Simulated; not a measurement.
# Cu4Tm3Ge4, PBE: a self-consistent calculation at fixed positions

Program: an electronic-structure code (development build), plane waves with its own PAW datasets. The cell matches entry 1533160 of the Crystallography Open Database, at 1.031 times its volume per atom.

## Input

Lengths are in Å, energies in eV and positions fractional. Keys for the starting density, mixing and convergence are left out.

```yaml
crystal:
  lattice:
    - [0.0, 0.0, 4.179394]
    - [0.0, -6.66745, 0.0]
    - [6.941089, 3.333725, -2.089697]
  atoms:
    - { symbol: Cu, position: [0.33, 0.1389, 0.66] }
    - { symbol: Cu, position: [0.67, 0.8611, 0.34] }
    - { symbol: Cu, position: [0.33, 0.5211, 0.66] }
    - { symbol: Cu, position: [0.67, 0.4789, 0.34] }
    - { symbol: Tm, position: [0.1294, 0.1294, 0.2588] }
    - { symbol: Tm, position: [0.8706, 0.8706, 0.7412] }
    - { symbol: Ge, position: [0.5, 0.8088, 0.0] }
    - { symbol: Ge, position: [0.5, 0.1912, 0.0] }
    - { symbol: Ge, position: [0.2156, 0.7156, 0.4312] }
    - { symbol: Ge, position: [0.7844, 0.2844, 0.5688] }
    - { symbol: Tm, position: [0.0, 0.5, 0.0] }
kpoints:
  mp_grid: { grid: [5, 3, 3], shift: [0.5, 0.0, 0.0] }
magnetization:
  spin_polarized: false
scf:
  occupations: { method: fermi_dirac }
  lower_state_search: "off"
hamiltonian:
  pseudopotentials: { kind: paw }
  xc: pbe
basis:
  ecutwfc: 420
```

## Result

- Free energy: -82420.5599 eV per cell, -7492.7782 eV per atom (its zero depends on the PAW datasets)
- Energy extrapolated to zero smearing: -82419.9527 eV per cell
- Valence electrons: 201
- k-points at the start of the run: 16
- Spin: not polarised

Electrons near each atom are the smooth valence density's integral over a sphere (radii in Å: Cu 1.40, Tm 1.40, Ge 1.40). The spheres may overlap, only waves up to 11 Å⁻¹ are summed, and the values aren't ionic charges.

| Atom | Electrons |
|---|---|
| Cu 1 | 18.71 |
| Cu 2 | 18.71 |
| Cu 3 | 18.71 |
| Cu 4 | 18.71 |
| Tm 5 | 20.90 |
| Tm 6 | 20.90 |
| Ge 7 | 13.21 |
| Ge 8 | 13.21 |
| Ge 9 | 13.18 |
| Ge 10 | 13.18 |
| Tm 11 | 20.85 |

Long-wave Fourier components of the smooth valence density, as its integral over the cell times exp(-iG·r), in electrons:

| h k l | d, Å | Re | Im |
|---|---|---|---|
| 0 0 1 | 6.941 | -17.4 | 0.00 |
| 0 1 0 | 6.010 | -0.90 | 0.00 |
| 0 1 -1 | 6.010 | -0.90 | 0.00 |
| 1 0 0 | 4.002 | -5.72 | 0.00 |
| 1 0 -1 | 4.002 | -5.72 | 0.00 |
| 0 1 1 | 3.801 | -0.72 | 0.00 |
| 0 1 -2 | 3.801 | -0.72 | 0.00 |
| 1 1 -1 | 3.541 | 10.9 | 0.00 |
| 1 -1 0 | 3.541 | 10.9 | 0.00 |
| 0 0 2 | 3.470 | -8.62 | 0.00 |
| 0 2 -1 | 3.334 | 10.4 | 0.00 |
| 1 1 0 | 3.154 | -18.6 | 0.00 |
| 1 1 -2 | 3.154 | -18.6 | 0.00 |
| 1 -1 1 | 3.154 | -18.6 | 0.00 |

This state isn't known to be the ground state.
